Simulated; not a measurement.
# HY2C, PBE: a self-consistent calculation at fixed positions

Program: an electronic-structure code (development build), plane waves with its own PAW datasets. The cell is a crystal's, with a point defect. It was generated, and needn't be a real material.

## Input

Lengths are in Å, energies in eV and positions fractional. Keys for the starting density, mixing and convergence are left out.

```yaml
crystal:
  lattice:
    - [1.887089, 3.275011, 0.118427]
    - [-1.887089, 3.27501, 0.098879]
    - [0.03207, 0.205829, 6.155562]
  atoms:
    - { symbol: H, position: [0.309374, 0.321719, 0.589464] }
    - { symbol: "Y", position: [0.350525, 0.349838, 0.215773] }
    - { symbol: "Y", position: [0.709362, 0.591378, 0.763853] }
    - { symbol: C, position: [0.007527, 0.991677, 0.01588] }
kpoints:
  mp_grid: { grid: [6, 6, 3], shift: [0.0, 0.5, 0.0] }
magnetization:
  spin_polarized: false
scf:
  occupations: { method: fermi_dirac }
  lower_state_search: "off"
hamiltonian:
  pseudopotentials: { kind: paw }
  xc: pbe
basis:
  ecutwfc: 420
```

## Result

- Free energy: -7965.4649 eV per cell, -1991.3662 eV per atom (its zero depends on the PAW datasets)
- Energy extrapolated to zero smearing: -7965.4214 eV per cell
- Valence electrons: 27
- k-points at the start of the run: 54
- Spin: not polarised

Electrons near each atom are the smooth valence density's integral over a sphere (radii in Å: H 0.66, Y 1.40, C 1.06). The spheres may overlap, only waves up to 11 Å⁻¹ are summed, and the values aren't ionic charges.

| Atom | Electrons |
|---|---|
| H 1 | 0.65 |
| Y 2 | 8.93 |
| Y 3 | 8.83 |
| C 4 | 3.58 |

Long-wave Fourier components of the smooth valence density, as its integral over the cell times exp(-iG·r), in electrons:

| h k l | d, Å | Re | Im |
|---|---|---|---|
| 0 0 1 | 6.145 | 5.61 | 0.30 |
| 1 1 0 | 3.269 | -1.36 | 0.66 |
| 0 1 0 | 3.269 | -5.79 | -2.15 |
| 1 0 0 | 3.268 | -2.39 | -0.01 |
| 0 0 2 | 3.073 | -7.37 | -2.57 |
| 1 1 1 | 2.970 | 11.8 | -0.44 |
| 1 0 1 | 2.937 | -6.83 | 1.36 |
| 0 1 1 | 2.916 | -4.85 | -1.71 |
| 0 1 -1 | 2.858 | 7.78 | 1.77 |
| 1 0 -1 | 2.836 | 9.99 | -1.12 |
| 1 1 -1 | 2.810 | -6.71 | 0.68 |
| 1 1 2 | 2.317 | 6.09 | 0.75 |
| 1 0 2 | 2.287 | 1.98 | -0.49 |
| 0 1 2 | 2.267 | 4.35 | 0.87 |

This state isn't known to be the ground state.
